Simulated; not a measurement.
# Bi4Th2, r2SCAN: a self-consistent calculation at fixed positions

Program: an electronic-structure code (development build), plane waves with its own PAW datasets. The cell matches entry 9008341 of the Crystallography Open Database, at 0.997 times its volume per atom.

## Input

Lengths are in Å, energies in eV and positions fractional. Keys for the starting density, mixing and convergence are left out.

```yaml
crystal:
  lattice:
    - [4.487649, 0.0, 0.0]
    - [0.0, 4.487649, 0.0]
    - [0.0, 0.0, 9.288994]
  atoms:
    - { symbol: Bi, position: [0.0, 0.0, 0.0] }
    - { symbol: Bi, position: [0.5, 0.5, 0.0] }
    - { symbol: Bi, position: [0.5, 0.0, 0.63] }
    - { symbol: Bi, position: [0.0, 0.5, 0.37] }
    - { symbol: Th, position: [0.5, 0.0, 0.28] }
    - { symbol: Th, position: [0.0, 0.5, 0.72] }
kpoints:
  mp_grid: { grid: [4, 4, 2], shift: [0.0, 0.0, 0.0] }
magnetization:
  spin_polarized: false
scf:
  occupations: { method: gaussian, width: 0.1249 }
  lower_state_search: "off"
hamiltonian:
  pseudopotentials: { kind: paw }
  xc: r2scan
basis:
  ecutwfc: 500
```

## Result

- Free energy: -76137.3635 eV per cell, -12689.5606 eV per atom (its zero depends on the PAW datasets)
- Energy extrapolated to zero smearing: -76137.3519 eV per cell
- Valence electrons: 84
- k-points at the start of the run: 12
- Spin: not polarised

Electrons near each atom are the smooth valence density's integral over a sphere (radii in Å: Bi 1.40, Th 1.40). The spheres may overlap, only waves up to 11 Å⁻¹ are summed, and the values aren't ionic charges.

| Atom | Electrons |
|---|---|
| Bi 1 | 12.95 |
| Bi 2 | 12.95 |
| Bi 3 | 13.07 |
| Bi 4 | 13.07 |
| Th 5 | 8.48 |
| Th 6 | 8.48 |

Long-wave Fourier components of the smooth valence density, as its integral over the cell times exp(-iG·r), in electrons:

| h k l | d, Å | Re | Im |
|---|---|---|---|
| 0 0 1 | 9.289 | 4.75 | 0.00 |
| 0 0 2 | 4.644 | 7.71 | 0.00 |
| 0 1 1 | 4.041 | 0.00 | 3.20 |
| 0 1 -1 | 4.041 | 0.00 | -3.20 |
| 1 0 1 | 4.041 | 0.00 | -3.20 |
| 1 0 -1 | 4.041 | 0.00 | 3.20 |
| 0 1 2 | 3.227 | 0.00 | -14.0 |
| 0 1 -2 | 3.227 | 0.00 | 14.0 |
| 1 0 2 | 3.227 | 0.00 | 14.0 |
| 1 0 -2 | 3.227 | 0.00 | -14.0 |
| 1 1 0 | 3.173 | -8.35 | 0.00 |
| 1 -1 0 | 3.173 | -8.35 | 0.00 |
| 0 0 3 | 3.096 | 33.1 | 0.00 |
| 1 1 1 | 3.003 | 28.1 | 0.00 |

This state isn't known to be the ground state.
